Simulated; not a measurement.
# CoSe3TeMo2, r2SCAN with spin-orbit coupling: a self-consistent calculation at fixed positions

Program: an electronic-structure code (development build), plane waves with its own PAW datasets. The cell is a crystal's, with a point defect. It was generated, and needn't be a real material.

## Input

Lengths are in Å, energies in eV and positions fractional. Keys for the starting density, mixing and convergence are left out.

```yaml
crystal:
  lattice:
    - [0.011044, 3.426407, -8.0e-05]
    - [3.800112, -1.700877, 5.401016]
    - [2.905252, 0.009733, -5.378659]
  atoms:
    - { symbol: Co, position: [0.004862, 0.992448, 0.986225], spin: 3, spin_axis: [-0.37866, 0.55081, 0.74379] }
    - { symbol: Se, position: [0.358191, 0.713447, 0.013886] }
    - { symbol: Se, position: [0.624795, 0.280425, 0.988174] }
    - { symbol: Te, position: [0.119483, 0.198047, 0.429396] }
    - { symbol: Se, position: [0.869614, 0.805208, 0.552032] }
    - { symbol: Mo, position: [0.235886, 0.528377, 0.310011], spin: 2, spin_axis: [-0.37866, 0.55081, 0.74379] }
    - { symbol: Mo, position: [0.759852, 0.481665, 0.696063], spin: 2, spin_axis: [-0.37866, 0.55081, 0.74379] }
kpoints:
  mp_grid: { grid: [6, 3, 4], shift: [0.0, 0.0, 0.5] }
magnetization:
  noncollinear: true
  spin_orbit: true
scf:
  occupations: { method: methfessel_paxton, width: 0.021 }
hamiltonian:
  pseudopotentials: { kind: paw_fr }
  xc: r2scan
total_charge: 1
basis:
  ecutwfc: 500
```

## Result

- Free energy: -38478.7229 eV per cell, -5496.9604 eV per atom (its zero depends on the PAW datasets)
- Energy extrapolated to zero smearing: -38478.7229 eV per cell
- Valence electrons: 108
- k-points at the start of the run: 72
- Spin: spinor wavefunctions
- Total spin moment of the cell: about (-0.8, 1.1, 1.5) μB

Electrons near each atom are the smooth valence density's integral over a sphere (radii in Å: Co 1.39, Se 1.40, Te 1.40, Mo 1.40). The spheres may overlap, only waves up to 11 Å⁻¹ are summed, and the values aren't ionic charges. The spin moments are the program's own, under a smooth weight round each atom that overlaps its neighbours', so an atom can show some of a neighbour's spin and they needn't add up to the total.

| Atom | Electrons | Spin moment (x, y, z), μB |
|---|---|---|
| Co 1 | 16.55 | -0.68, 0.99, 1.34 |
| Se 2 | 15.23 | -0.01, 0.01, 0.01 |
| Se 3 | 15.20 | -0.01, 0.01, 0.02 |
| Te 4 | 14.44 | 0.00, 0.00, 0.01 |
| Se 5 | 15.26 | -0.01, 0.01, 0.01 |
| Mo 6 | 12.78 | -0.02, 0.02, 0.03 |
| Mo 7 | 12.80 | -0.02, 0.02, 0.03 |

Long-wave Fourier components of the smooth valence density, as its integral over the cell times exp(-iG·r), in electrons:

| h k l | d, Å | Re | Im |
|---|---|---|---|
| 0 1 0 | 5.915 | -4.51 | 1.86 |
| 0 0 1 | 5.473 | 9.85 | 0.11 |
| 0 1 -1 | 5.388 | 13.3 | -1.69 |
| 0 1 1 | 3.343 | 4.04 | -0.41 |
| 1 0 0 | 3.296 | 14.2 | 0.27 |
| 1 -1 0 | 3.286 | 15.3 | -1.38 |
| 0 2 -1 | 3.285 | 12.5 | -2.81 |
| 0 1 -2 | 3.056 | 9.23 | 0.68 |
| 1 -1 1 | 2.993 | 2.90 | -0.16 |
| 1 0 -1 | 2.985 | 5.29 | -2.96 |
| 0 2 0 | 2.958 | -8.51 | 0.85 |
| 0 0 2 | 2.736 | 35.1 | 2.61 |
| 0 2 -2 | 2.694 | -35.7 | 0.92 |
| 1 0 1 | 2.686 | -32.8 | -2.21 |

This state isn't known to be the ground state.
